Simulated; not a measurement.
# Pd6Cm2, r2SCAN: a self-consistent calculation at fixed positions

Program: an electronic-structure code (development build), plane waves with its own PAW datasets. The cell is strained, with displaced atoms. It was generated, and needn't be a real material.

## Input

Lengths are in Å, energies in eV and positions fractional. Keys for the starting density, mixing and convergence are left out.

```yaml
crystal:
  lattice:
    - [4.172141, -0.045401, -4.117579]
    - [0.041853, 4.105952, 0.087254]
    - [4.189909, 0.129107, 4.135347]
  atoms:
    - { symbol: Pd, position: [0.234375, 0.53522, 0.755382] }
    - { symbol: Pd, position: [0.74418, 0.484612, 0.243006] }
    - { symbol: Pd, position: [0.01013, 0.99744, 0.513926] }
    - { symbol: Pd, position: [0.51269, 0.000408, 0.00475] }
    - { symbol: Pd, position: [0.260031, 0.499379, 0.248806] }
    - { symbol: Pd, position: [0.74704, 0.525992, 0.738586] }
    - { symbol: Cm, position: [0.023126, 0.998639, 0.017754] }
    - { symbol: Cm, position: [0.487687, 0.970962, 0.535732] }
kpoints:
  mp_grid: { grid: [3, 5, 3], shift: [0.0, 0.5, 0.5] }
magnetization:
  spin_polarized: false
scf:
  occupations: { method: fermi_dirac }
  lower_state_search: standard
hamiltonian:
  pseudopotentials: { kind: paw }
  xc: r2scan
basis:
  ecutwfc: 500
```

## Result

- Free energy: -74307.6727 eV per cell, -9288.4591 eV per atom (its zero depends on the PAW datasets)
- Valence electrons: 144
- Spin: not polarised

Electrons near each atom are the smooth valence density's integral over a sphere (radii in Å: Pd 1.40, Cm 1.40). The spheres may overlap, only waves up to 11 Å⁻¹ are summed, and the values aren't ionic charges.

| Atom | Electrons |
|---|---|
| Pd 1 | 17.47 |
| Pd 2 | 17.31 |
| Pd 3 | 17.37 |
| Pd 4 | 17.37 |
| Pd 5 | 17.37 |
| Pd 6 | 17.37 |
| Cm 7 | 15.60 |
| Cm 8 | 15.66 |

Long-wave Fourier components of the smooth valence density, as its integral over the cell times exp(-iG·r), in electrons:

| h k l | d, Å | Re | Im |
|---|---|---|---|
| 0 0 1 | 5.882 | 0.54 | 2.53 |
| 1 0 0 | 5.861 | -0.42 | -2.94 |
| 1 0 1 | 4.180 | -3.71 | 0.20 |
| 1 0 -1 | 4.124 | -3.93 | 0.17 |
| 0 1 0 | 4.103 | -3.06 | 6.58 |
| 0 1 1 | 3.437 | -6.43 | 0.22 |
| 1 -1 0 | 3.386 | -1.70 | -1.02 |
| 1 1 0 | 3.336 | 2.44 | -3.66 |
| 0 1 -1 | 3.297 | 6.75 | -4.44 |
| 1 -1 -1 | 2.972 | -4.90 | 3.57 |
| 1 1 1 | 2.958 | -4.01 | -0.78 |
| 0 0 2 | 2.941 | -5.35 | -10.9 |
| 2 0 0 | 2.930 | -4.57 | -6.60 |
| 1 -1 1 | 2.899 | -4.73 | -3.16 |

This state isn't known to be the ground state.
